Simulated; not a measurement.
# HgCl2I4, r2SCAN: a self-consistent calculation at fixed positions

Program: an electronic-structure code (development build), plane waves with its own PAW datasets. The cell is a known structure type with other elements put in, at an estimated volume. It was generated, and needn't be a real material.

## Input

Lengths are in Å, energies in eV and positions fractional. Keys for the starting density, mixing and convergence are left out.

```yaml
crystal:
  lattice:
    - [0.0, 6.424056, 0.0]
    - [6.424056, 0.0, 0.0]
    - [3.212028, 3.212028, -6.423548]
  atoms:
    - { symbol: Hg, position: [0.0, 0.0, 0.0] }
    - { symbol: Cl, position: [0.5, 0.5, 0.0] }
    - { symbol: I, position: [0.37, 0.39, 0.74] }
    - { symbol: I, position: [0.61, 0.11, 0.26] }
    - { symbol: I, position: [0.89, 0.87, 0.74] }
    - { symbol: I, position: [0.13, 0.63, 0.26] }
    - { symbol: Cl, position: [0.75, 0.25, 0.5] }
kpoints:
  mp_grid: { grid: [3, 3, 3], shift: [0.0, 0.0, 0.0] }
magnetization:
  spin_polarized: false
scf:
  occupations: { method: fermi_dirac }
  lower_state_search: "off"
hamiltonian:
  pseudopotentials: { kind: paw }
  xc: r2scan
basis:
  ecutwfc: 500
```

## Result

- Free energy: -46104.0449 eV per cell, -6586.2921 eV per atom (its zero depends on the PAW datasets)
- Energy extrapolated to zero smearing: -46103.9013 eV per cell
- Valence electrons: 102
- k-points at the start of the run: 6
- Spin: not polarised

Electrons near each atom are the smooth valence density's integral over a sphere (radii in Å: Hg 1.40, Cl 1.28, I 1.40). The spheres may overlap, only waves up to 11 Å⁻¹ are summed, and the values aren't ionic charges.

| Atom | Electrons |
|---|---|
| Hg 1 | 18.53 |
| Cl 2 | 6.12 |
| I 3 | 14.99 |
| I 4 | 14.99 |
| I 5 | 14.99 |
| I 6 | 14.99 |
| Cl 7 | 6.12 |

Long-wave Fourier components of the smooth valence density, as its integral over the cell times exp(-iG·r), in electrons:

| h k l | d, Å | Re | Im |
|---|---|---|---|
| 0 0 1 | 6.423 | 14.0 | 0.00 |
| 0 1 0 | 5.746 | 11.5 | -3.09 |
| 0 1 1 | 5.746 | 11.5 | 3.09 |
| 1 0 0 | 5.746 | 11.5 | 3.09 |
| 1 0 1 | 5.746 | 11.5 | -3.09 |
| 1 1 1 | 4.543 | 15.6 | 0.00 |
| 1 -1 0 | 4.543 | 15.6 | 0.00 |
| 1 1 0 | 3.709 | 23.3 | 46.8 |
| 1 1 2 | 3.709 | 23.3 | -46.8 |
| 1 -1 1 | 3.709 | 23.3 | 46.8 |
| 1 -1 -1 | 3.709 | 23.3 | -46.8 |
| 0 1 2 | 3.563 | 9.83 | -5.97 |
| 0 1 -1 | 3.563 | 9.83 | 5.97 |
| 1 0 2 | 3.563 | 9.83 | 5.97 |

This state isn't known to be the ground state.
